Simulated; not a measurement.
# In2Sc3S8Na, r2SCAN: a self-consistent calculation at fixed positions

Program: an electronic-structure code (development build), plane waves with its own PAW datasets. The cell is a known structure type with other elements put in, at an estimated volume. It was generated, and needn't be a real material.

## Input

Lengths are in Å, energies in eV and positions fractional. Keys for the starting density, mixing and convergence are left out.

```yaml
crystal:
  lattice:
    - [3.841088, 6.65296, 0.0]
    - [-3.841088, 6.65296, 0.0]
    - [0.0, 0.0, 6.15303]
  atoms:
    - { symbol: In, position: [0.66667, 0.66666, 0.39747] }
    - { symbol: In, position: [0.33333, 0.33334, 0.60253] }
    - { symbol: Sc, position: [0.5, 0.5, 0.0] }
    - { symbol: Sc, position: [0.0, 0.5, 0.0] }
    - { symbol: Sc, position: [0.5, 0.0, 0.0] }
    - { symbol: S, position: [0.66667, 0.66666, 0.76784] }
    - { symbol: S, position: [0.33333, 0.33334, 0.23216] }
    - { symbol: S, position: [0.3558, 0.8221, 0.23651] }
    - { symbol: S, position: [0.8221, 0.3558, 0.23651] }
    - { symbol: S, position: [0.8221, 0.8221, 0.23651] }
    - { symbol: S, position: [0.1779, 0.1779, 0.76349] }
    - { symbol: S, position: [0.1779, 0.6442, 0.76349] }
    - { symbol: S, position: [0.6442, 0.1779, 0.76349] }
    - { symbol: Na, position: [0.0, 0.0, 0.5] }
kpoints:
  mp_grid: { grid: [3, 3, 3], shift: [0.0, 0.0, 0.0] }
magnetization:
  spin_polarized: false
scf:
  occupations: { method: fermi_dirac }
  lower_state_search: "off"
hamiltonian:
  pseudopotentials: { kind: paw }
  xc: r2scan
basis:
  ecutwfc: 500
```

## Result

- Free energy: -26401.5021 eV per cell, -1885.8216 eV per atom (its zero depends on the PAW datasets)
- Energy extrapolated to zero smearing: -26401.5021 eV per cell
- Valence electrons: 116
- k-points at the start of the run: 7
- Spin: not polarised

Electrons near each atom are the smooth valence density's integral over a sphere (radii in Å: In 1.40, Sc 1.40, S 1.32, Na 1.40). The spheres may overlap, only waves up to 11 Å⁻¹ are summed, and the values aren't ionic charges.

| Atom | Electrons |
|---|---|
| In 1 | 12.02 |
| In 2 | 12.02 |
| Sc 3 | 9.48 |
| Sc 4 | 9.48 |
| Sc 5 | 9.48 |
| S 6 | 5.54 |
| S 7 | 5.54 |
| S 8 | 5.50 |
| S 9 | 5.50 |
| S 10 | 5.50 |
| S 11 | 5.50 |
| S 12 | 5.50 |
| S 13 | 5.50 |
| Na 14 | 8.24 |

Long-wave Fourier components of the smooth valence density, as its integral over the cell times exp(-iG·r), in electrons:

| h k l | d, Å | Re | Im |
|---|---|---|---|
| 0 1 0 | 6.653 | -14.9 | 0.00 |
| 1 0 0 | 6.653 | -14.9 | 0.00 |
| 1 1 0 | 6.653 | -14.9 | 0.00 |
| 0 0 1 | 6.153 | 5.58 | 0.00 |
| 0 1 1 | 4.517 | 3.36 | 0.00 |
| 0 1 -1 | 4.517 | -19.7 | 0.00 |
| 1 0 1 | 4.517 | 3.36 | 0.00 |
| 1 0 -1 | 4.517 | -19.7 | 0.00 |
| 1 1 1 | 4.517 | -19.7 | 0.00 |
| 1 1 -1 | 4.517 | 3.36 | 0.00 |
| 1 -1 0 | 3.841 | 18.0 | 0.00 |
| 1 2 0 | 3.841 | 18.0 | 0.00 |
| 2 1 0 | 3.841 | 18.0 | 0.00 |
| 0 2 0 | 3.326 | 6.52 | 0.00 |

This state isn't known to be the ground state.
